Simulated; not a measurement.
# O2Ho2Se, PBE: a self-consistent calculation at fixed positions

Program: an electronic-structure code (development build), plane waves with its own PAW datasets. The cell matches entry 2310836 of the Crystallography Open Database, at 1.017 times its volume per atom.

## Input

Lengths are in Å, energies in eV and positions fractional. Keys for the starting density, mixing and convergence are left out.

```yaml
crystal:
  lattice:
    - [3.828117, 0.0, 0.0]
    - [-1.914059, 3.315248, 0.0]
    - [0.0, 0.0, 6.803531]
  atoms:
    - { symbol: O, position: [0.3333, 0.6667, 0.62] }
    - { symbol: O, position: [0.6667, 0.3333, 0.38] }
    - { symbol: Ho, position: [0.3333, 0.6667, 0.29] }
    - { symbol: Ho, position: [0.6667, 0.3333, 0.71] }
    - { symbol: Se, position: [0.0, 0.0, 0.0] }
kpoints:
  mp_grid: { grid: [5, 5, 3], shift: [0.0, 0.0, 0.5] }
magnetization:
  spin_polarized: false
scf:
  occupations: { method: fermi_dirac }
  lower_state_search: "off"
hamiltonian:
  pseudopotentials: { kind: paw }
  xc: pbe
basis:
  ecutwfc: 420
```

## Result

- Free energy: -29246.5058 eV per cell, -5849.3012 eV per atom (its zero depends on the PAW datasets)
- Energy extrapolated to zero smearing: -29245.8793 eV per cell
- Valence electrons: 70
- k-points at the start of the run: 24
- Spin: not polarised

Electrons near each atom are the smooth valence density's integral over a sphere (radii in Å: O 0.95, Ho 1.40, Se 1.40). The spheres may overlap, only waves up to 11 Å⁻¹ are summed, and the values aren't ionic charges.

| Atom | Electrons |
|---|---|
| O 1 | 5.68 |
| O 2 | 5.68 |
| Ho 3 | 19.03 |
| Ho 4 | 19.03 |
| Se 5 | 15.12 |

Long-wave Fourier components of the smooth valence density, as its integral over the cell times exp(-iG·r), in electrons:

| h k l | d, Å | Re | Im |
|---|---|---|---|
| 0 0 1 | 6.803 | -2.97 | 0.00 |
| 0 0 2 | 3.402 | -13.3 | 0.00 |
| 1 0 0 | 3.315 | -7.68 | 0.00 |
| 0 1 0 | 3.315 | -7.68 | 0.00 |
| 1 -1 0 | 3.315 | -7.70 | 0.00 |
| 0 1 1 | 2.980 | 34.8 | 0.00 |
| 0 1 -1 | 2.980 | 0.30 | 0.00 |
| 1 0 1 | 2.980 | 0.30 | 0.00 |
| 1 0 -1 | 2.980 | 34.8 | 0.00 |
| 1 -1 1 | 2.980 | 34.8 | 0.00 |
| 1 -1 -1 | 2.980 | 0.32 | 0.00 |
| 1 0 2 | 2.374 | 21.7 | 0.00 |
| 1 0 -2 | 2.374 | 15.8 | 0.00 |
| 0 1 2 | 2.374 | 15.8 | 0.00 |

This state isn't known to be the ground state.
